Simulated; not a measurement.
# Li2Au2Sn2, revPBE with spin-orbit coupling: a self-consistent calculation at fixed positions

Program: an electronic-structure code (development build), plane waves with its own PAW datasets. The cell is strained, with displaced atoms. It was generated, and needn't be a real material.

## Input

Lengths are in Å, energies in eV and positions fractional. Keys for the starting density, mixing and convergence are left out.

```yaml
crystal:
  lattice:
    - [2.329193, 3.999875, 0.00471]
    - [-2.387745, 4.033679, 0.02147]
    - [-0.021662, 0.019536, 6.031829]
  atoms:
    - { symbol: Li, position: [0.975462, 0.969553, 0.975693] }
    - { symbol: Li, position: [0.006567, 0.989545, 0.491913] }
    - { symbol: Au, position: [0.365908, 0.264493, 0.294601] }
    - { symbol: Au, position: [0.685603, 0.799994, 0.779953] }
    - { symbol: Sn, position: [0.705999, 0.588807, 0.242472] }
    - { symbol: Sn, position: [0.373533, 0.327333, 0.744169] }
kpoints:
  mp_grid: { grid: [5, 5, 3], shift: [0.5, 0.0, 0.5] }
magnetization:
  noncollinear: true
  spin_orbit: true
scf:
  occupations: { method: fermi_dirac }
hamiltonian:
  pseudopotentials: { kind: paw_fr }
  xc: revpbe
basis:
  ecutwfc: 420
```

## Result

- Free energy: -38869.2066 eV per cell, -6478.2011 eV per atom (its zero depends on the PAW datasets)
- Energy extrapolated to zero smearing: -38869.1804 eV per cell
- Valence electrons: 72
- k-points at the start of the run: 38
- Spin: spinor wavefunctions, with every site's spin moment under 0.01 μB

Electrons near each atom are the smooth valence density's integral over a sphere (radii in Å: Li 1.40, Au 1.40, Sn 1.40). The spheres may overlap, only waves up to 11 Å⁻¹ are summed, and the values aren't ionic charges.

| Atom | Electrons |
|---|---|
| Li 1 | 3.04 |
| Li 2 | 2.73 |
| Au 3 | 17.96 |
| Au 4 | 18.24 |
| Sn 5 | 12.29 |
| Sn 6 | 12.69 |

Long-wave Fourier components of the smooth valence density, as its integral over the cell times exp(-iG·r), in electrons:

| h k l | d, Å | Re | Im |
|---|---|---|---|
| 0 0 1 | 6.032 | -1.40 | 0.61 |
| 0 1 0 | 4.093 | -5.84 | -3.68 |
| 1 0 0 | 4.042 | -20.8 | 5.25 |
| 1 1 0 | 4.016 | -25.8 | 9.99 |
| 0 1 1 | 3.402 | -11.0 | 15.4 |
| 0 1 -1 | 3.372 | 12.6 | -2.07 |
| 1 0 -1 | 3.362 | 7.40 | 6.27 |
| 1 0 1 | 3.353 | -4.45 | 5.52 |
| 1 1 1 | 3.353 | -7.19 | -7.06 |
| 1 1 -1 | 3.333 | 6.89 | 1.27 |
| 0 0 2 | 3.016 | -33.6 | 10.0 |
| 0 1 2 | 2.439 | 11.3 | 4.45 |
| 1 0 -2 | 2.420 | 17.5 | -0.05 |
| 1 1 2 | 2.419 | 17.2 | -10.2 |

This state isn't known to be the ground state.
